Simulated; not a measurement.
# C2Br4, BLYP: a self-consistent calculation at fixed positions

Program: an electronic-structure code (development build), plane waves with its own PAW datasets. The cell is a known structure type with other elements put in, at an estimated volume. It was generated, and needn't be a real material.

## Input

Lengths are in Å, energies in eV and positions fractional. Keys for the starting density, mixing and convergence are left out.

```yaml
crystal:
  lattice:
    - [6.200539, 0.0, 0.0]
    - [0.0, 6.481107, 0.0]
    - [0.0, 0.0, 4.086932]
  atoms:
    - { symbol: C, position: [0.0, 0.0, 0.0] }
    - { symbol: C, position: [0.5, 0.5, 0.5] }
    - { symbol: Br, position: [0.2636, 0.3417, 0.0] }
    - { symbol: Br, position: [0.7364, 0.6583, 0.0] }
    - { symbol: Br, position: [0.7636, 0.1583, 0.5] }
    - { symbol: Br, position: [0.2364, 0.8417, 0.5] }
kpoints:
  mp_grid: { grid: [3, 3, 5], shift: [0.0, 0.5, 0.0] }
magnetization:
  spin_polarized: false
scf:
  occupations: { method: fermi_dirac }
  lower_state_search: "off"
hamiltonian:
  pseudopotentials: { kind: paw }
  xc: blyp
basis:
  ecutwfc: 420
```

## Result

- Free energy: -11672.6657 eV per cell, -1945.4443 eV per atom (its zero depends on the PAW datasets)
- Energy extrapolated to zero smearing: -11672.6592 eV per cell
- Valence electrons: 36
- k-points at the start of the run: 12
- Spin: not polarised

Electrons near each atom are the smooth valence density's integral over a sphere (radii in Å: C 1.06, Br 1.40). The spheres may overlap, only waves up to 11 Å⁻¹ are summed, and the values aren't ionic charges.

| Atom | Electrons |
|---|---|
| C 1 | 2.86 |
| C 2 | 2.86 |
| Br 3 | 5.83 |
| Br 4 | 5.83 |
| Br 5 | 5.83 |
| Br 6 | 5.83 |

Long-wave Fourier components of the smooth valence density, as its integral over the cell times exp(-iG·r), in electrons:

| h k l | d, Å | Re | Im |
|---|---|---|---|
| 1 1 0 | 4.480 | 6.51 | 0.00 |
| 1 -1 0 | 4.480 | 6.51 | 0.00 |
| 0 1 1 | 3.457 | -2.91 | 0.00 |
| 0 1 -1 | 3.457 | -2.91 | 0.00 |
| 1 0 1 | 3.412 | 3.52 | 0.00 |
| 1 0 -1 | 3.412 | 3.52 | 0.00 |
| 0 2 0 | 3.241 | -0.66 | 0.00 |
| 2 0 0 | 3.100 | -7.35 | 0.00 |
| 1 1 1 | 3.019 | -9.50 | 0.00 |
| 1 1 -1 | 3.019 | -9.50 | 0.00 |
| 1 -1 1 | 3.019 | 9.50 | 0.00 |
| 1 -1 -1 | 3.019 | 9.50 | 0.00 |
| 1 2 0 | 2.872 | 9.31 | 0.00 |
| 1 -2 0 | 2.872 | -9.31 | 0.00 |

This state isn't known to be the ground state.
